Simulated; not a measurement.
# Ca4S4, HSE06: a self-consistent calculation at fixed positions

Program: an electronic-structure code (development build), plane waves with its own PAW datasets. The cell is a known structure type with other elements put in, at an estimated volume. It was generated, and needn't be a real material.

## Input

Lengths are in Å, energies in eV and positions fractional. Keys for the starting density, mixing and convergence are left out.

```yaml
crystal:
  lattice:
    - [4.629529, 0.0, 0.0]
    - [0.0, 11.240067, 0.0]
    - [0.0, 0.0, 3.929717]
  atoms:
    - { symbol: Ca, position: [0.106, 0.121, 0.25] }
    - { symbol: Ca, position: [0.894, 0.879, 0.75] }
    - { symbol: Ca, position: [0.606, 0.379, 0.75] }
    - { symbol: Ca, position: [0.394, 0.621, 0.25] }
    - { symbol: S, position: [0.503, 0.852, 0.25] }
    - { symbol: S, position: [0.497, 0.148, 0.75] }
    - { symbol: S, position: [0.003, 0.648, 0.75] }
    - { symbol: S, position: [0.997, 0.352, 0.25] }
kpoints:
  mp_grid: { grid: [3, 1, 3], shift: [0, 0, 0] }
magnetization:
  spin_polarized: false
scf:
  occupations: { method: gaussian, width: 0.1161 }
hamiltonian:
  pseudopotentials: { kind: paw }
  xc: hse06
basis:
  ecutwfc: 420
```

## Result

The hybrid ran on the mesh above. Its free energy and density were then corrected to a 4×2×5 mesh, by adding the change that a PBE run showed between the two meshes.

- Free energy: -10894.0387 eV per cell, -1361.7548 eV per atom (its zero depends on the PAW datasets)
- Valence electrons: 64
- k-points at the start of the run: 4
- Spin: not polarised

Electrons near each atom are the smooth valence density's integral over a sphere (radii in Å: Ca 1.40, S 1.32). The spheres may overlap, only waves up to 11 Å⁻¹ are summed, and the values aren't ionic charges.

| Atom | Electrons |
|---|---|
| Ca 1 | 8.45 |
| Ca 2 | 8.45 |
| Ca 3 | 8.45 |
| Ca 4 | 8.45 |
| S 5 | 5.36 |
| S 6 | 5.36 |
| S 7 | 5.36 |
| S 8 | 5.36 |

Long-wave Fourier components of the smooth valence density, as its integral over the cell times exp(-iG·r), in electrons:

| h k l | d, Å | Re | Im |
|---|---|---|---|
| 0 2 0 | 5.620 | -4.35 | 0.00 |
| 1 1 0 | 4.281 | 5.63 | 0.00 |
| 1 -1 0 | 4.281 | 5.63 | 0.00 |
| 1 2 0 | 3.573 | -16.1 | 0.00 |
| 1 -2 0 | 3.573 | 16.1 | 0.00 |
| 0 2 1 | 3.220 | -12.1 | 0.00 |
| 0 2 -1 | 3.220 | 12.1 | 0.00 |
| 1 0 1 | 2.996 | -13.5 | 0.00 |
| 1 0 -1 | 2.996 | 13.5 | 0.00 |
| 1 3 0 | 2.912 | -1.83 | 0.00 |
| 1 -3 0 | 2.912 | -1.83 | 0.00 |
| 1 1 1 | 2.895 | -19.9 | 0.00 |
| 1 1 -1 | 2.895 | 19.9 | 0.00 |
| 1 -1 1 | 2.895 | 19.9 | 0.00 |

This state isn't known to be the ground state.
